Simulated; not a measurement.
# F2I4, PBE: a self-consistent calculation at fixed positions

Program: an electronic-structure code (development build), plane waves with its own PAW datasets. The cell is a known structure type with other elements put in, then strained and with its atoms displaced. It was generated, and needn't be a real material.

## Input

Lengths are in Å, energies in eV and positions fractional. Keys for the starting density, mixing and convergence are left out.

```yaml
crystal:
  lattice:
    - [4.372175, -0.059009, -0.148737]
    - [0.894838, 6.931375, -0.177813]
    - [1.757398, 0.722608, 7.150598]
  atoms:
    - { symbol: F, position: [0.573989, 0.162504, 0.980526] }
    - { symbol: F, position: [0.355777, 0.843906, 0.031455] }
    - { symbol: I, position: [0.405426, 0.20204, 0.624507] }
    - { symbol: I, position: [0.523224, 0.74, 0.378653] }
    - { symbol: I, position: [0.179415, 0.32426, 0.193803] }
    - { symbol: I, position: [0.815561, 0.661251, 0.81646] }
kpoints:
  mp_grid: { grid: [4, 3, 3], shift: [0.0, 0.0, 0.0] }
magnetization:
  spin_polarized: false
scf:
  occupations: { method: fermi_dirac }
  lower_state_search: "off"
hamiltonian:
  pseudopotentials: { kind: paw }
  xc: pbe
basis:
  ecutwfc: 420
```

## Result

- Free energy: -31662.0766 eV per cell, -5277.0128 eV per atom (its zero depends on the PAW datasets)
- Energy extrapolated to zero smearing: -31661.9256 eV per cell
- Valence electrons: 82
- k-points at the start of the run: 19
- Spin: not polarised

Electrons near each atom are the smooth valence density's integral over a sphere (radii in Å: F 0.96, I 1.40). The spheres may overlap, only waves up to 11 Å⁻¹ are summed, and the values aren't ionic charges.

| Atom | Electrons |
|---|---|
| F 1 | 6.50 |
| F 2 | 6.48 |
| I 3 | 14.82 |
| I 4 | 14.81 |
| I 5 | 14.76 |
| I 6 | 14.77 |

Long-wave Fourier components of the smooth valence density, as its integral over the cell times exp(-iG·r), in electrons:

| h k l | d, Å | Re | Im |
|---|---|---|---|
| 0 0 1 | 7.220 | 2.97 | -0.61 |
| 0 1 0 | 6.921 | -3.88 | -0.12 |
| 0 1 1 | 5.213 | -2.13 | 2.05 |
| 0 1 -1 | 4.805 | 1.23 | -2.53 |
| 1 0 0 | 4.264 | -21.9 | -7.16 |
| 1 0 1 | 4.029 | -5.05 | 3.22 |
| 1 1 0 | 3.799 | -32.2 | -5.57 |
| 1 1 1 | 3.710 | -13.3 | -2.87 |
| 0 0 2 | 3.610 | -4.63 | 0.18 |
| 1 -1 0 | 3.482 | 8.10 | -2.83 |
| 0 2 0 | 3.461 | -36.6 | -8.59 |
| 1 0 -1 | 3.395 | 23.7 | 1.23 |
| 0 1 2 | 3.313 | -17.9 | -4.22 |
| 1 -1 1 | 3.291 | 21.7 | -2.97 |

This state isn't known to be the ground state.
